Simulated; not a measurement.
# F6CsBr, PBE: a self-consistent calculation at fixed positions

Program: an electronic-structure code (development build), plane waves with its own PAW datasets. The cell matches entry 1541189 of the Crystallography Open Database, at 0.991 times its volume per atom.

## Input

Lengths are in Å, energies in eV and positions fractional. Keys for the starting density, mixing and convergence are left out.

```yaml
crystal:
  lattice:
    - [5.212038, 0.0, 0.0]
    - [-0.590106, 5.178524, 0.0]
    - [-0.590106, -0.661172, 5.136146]
  atoms:
    - { symbol: F, position: [0.0778, 0.8089, 0.7042] }
    - { symbol: F, position: [0.7042, 0.0778, 0.8089] }
    - { symbol: F, position: [0.8089, 0.7042, 0.0778] }
    - { symbol: F, position: [0.9222, 0.1911, 0.2958] }
    - { symbol: F, position: [0.2958, 0.9222, 0.1911] }
    - { symbol: F, position: [0.1911, 0.2958, 0.9222] }
    - { symbol: Cs, position: [0.5, 0.5, 0.5] }
    - { symbol: Br, position: [0.0, 0.0, 0.0] }
kpoints:
  mp_grid: { grid: [4, 4, 4], shift: [0.0, 0.0, 0.0] }
magnetization:
  spin_polarized: false
scf:
  occupations: { method: methfessel_paxton, width: 0.0252 }
  lower_state_search: "off"
hamiltonian:
  pseudopotentials: { kind: paw }
  xc: pbe
basis:
  ecutwfc: 420
```

## Result

- Free energy: -13299.5475 eV per cell, -1662.4434 eV per atom (its zero depends on the PAW datasets)
- Energy extrapolated to zero smearing: -13299.5475 eV per cell
- Valence electrons: 58
- k-points at the start of the run: 14
- Spin: not polarised

Electrons near each atom are the smooth valence density's integral over a sphere (radii in Å: F 0.96, Cs 1.40, Br 1.40). The spheres may overlap, only waves up to 11 Å⁻¹ are summed, and the values aren't ionic charges.

| Atom | Electrons |
|---|---|
| F 1 | 6.69 |
| F 2 | 6.69 |
| F 3 | 6.69 |
| F 4 | 6.69 |
| F 5 | 6.69 |
| F 6 | 6.69 |
| Cs 7 | 6.70 |
| Br 8 | 7.57 |

Long-wave Fourier components of the smooth valence density, as its integral over the cell times exp(-iG·r), in electrons:

| h k l | d, Å | Re | Im |
|---|---|---|---|
| 0 0 1 | 5.136 | 11.1 | 0.00 |
| 0 1 0 | 5.136 | 11.1 | 0.00 |
| 1 0 0 | 5.136 | 11.1 | 0.00 |
| 0 1 -1 | 3.889 | 7.65 | 0.00 |
| 1 0 -1 | 3.889 | 7.65 | 0.00 |
| 1 -1 0 | 3.889 | 7.65 | 0.00 |
| 0 1 1 | 3.420 | 6.24 | 0.00 |
| 1 0 1 | 3.420 | 6.24 | 0.00 |
| 1 1 0 | 3.420 | 6.24 | 0.00 |
| 1 -1 1 | 3.100 | 4.52 | 0.00 |
| 1 1 -1 | 3.100 | 4.52 | 0.00 |
| 1 -1 -1 | 3.100 | 4.52 | 0.00 |
| 1 1 1 | 2.647 | -25.9 | 0.00 |
| 0 0 2 | 2.568 | -6.36 | 0.00 |

This state isn't known to be the ground state.
